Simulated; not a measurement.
# In3Co5, a composed functional: a self-consistent calculation at fixed positions

Program: an electronic-structure code (development build), plane waves with its own PAW datasets. The cell is a known structure type with other elements put in, at an estimated volume. It was generated, and needn't be a real material.

## Input

Lengths are in Å, energies in eV and positions fractional. Keys for the starting density, mixing and convergence are left out.

```yaml
crystal:
  lattice:
    - [4.086253, 3.646696, 0.0]
    - [4.086253, -3.646696, 0.0]
    - [0.0, 0.0, -4.091679]
  atoms:
    - { symbol: In, position: [0.264, 0.264, 0.5] }
    - { symbol: In, position: [0.736, 0.736, 0.5] }
    - { symbol: In, position: [0.0, 0.0, 0.0] }
    - { symbol: Co, position: [0.242, 0.758, 0.5] }
    - { symbol: Co, position: [0.758, 0.242, 0.5] }
    - { symbol: Co, position: [0.5, 0.5, 0.0] }
    - { symbol: Co, position: [0.5, 0.0, 0.0] }
    - { symbol: Co, position: [0.0, 0.5, 0.0] }
kpoints:
  mp_grid: { grid: [2, 2, 3], shift: [0, 0, 0] }
magnetization:
  spin_polarized: false
scf:
  occupations: { method: fermi_dirac }
hamiltonian:
  pseudopotentials: { kind: paw }
  xc:
    exchange: hjs_pbesol
    correlation: pbesol
    exx: { coeff: 0.203, omega: 0.245 }
basis:
  ecutwfc: 420
```

## Result

The hybrid ran on the mesh above. Its free energy and density were then corrected to a 4×4×5 mesh, by adding the change that a PBEsol run showed between the two meshes.

- Free energy: -42122.8737 eV per cell, -5265.3592 eV per atom (its zero depends on the PAW datasets)
- Valence electrons: 124
- k-points at the start of the run: 6
- Spin: not polarised

Electrons near each atom are the smooth valence density's integral over a sphere (radii in Å: In 1.40, Co 1.39). The spheres may overlap, only waves up to 11 Å⁻¹ are summed, and the values aren't ionic charges.

| Atom | Electrons |
|---|---|
| In 1 | 11.63 |
| In 2 | 11.63 |
| In 3 | 11.72 |
| Co 4 | 16.48 |
| Co 5 | 16.48 |
| Co 6 | 16.41 |
| Co 7 | 16.47 |
| Co 8 | 16.47 |

Long-wave Fourier components of the smooth valence density, as its integral over the cell times exp(-iG·r), in electrons:

| h k l | d, Å | Re | Im |
|---|---|---|---|
| 0 1 0 | 5.442 | -5.00 | 0.00 |
| 1 0 0 | 5.442 | -5.00 | 0.00 |
| 0 0 1 | 4.092 | 4.91 | 0.00 |
| 1 1 0 | 4.086 | 5.22 | 0.00 |
| 1 -1 0 | 3.647 | -15.0 | 0.00 |
| 0 1 1 | 3.270 | -4.92 | 0.00 |
| 0 1 -1 | 3.270 | -4.92 | 0.00 |
| 1 0 1 | 3.270 | -4.92 | 0.00 |
| 1 0 -1 | 3.270 | -4.92 | 0.00 |
| 1 1 1 | 2.891 | -15.5 | 0.00 |
| 1 1 -1 | 2.891 | -15.5 | 0.00 |
| 1 -1 1 | 2.722 | 4.93 | 0.00 |
| 1 -1 -1 | 2.722 | 4.93 | 0.00 |
| 0 2 0 | 2.721 | 5.37 | 0.00 |

This state isn't known to be the ground state.
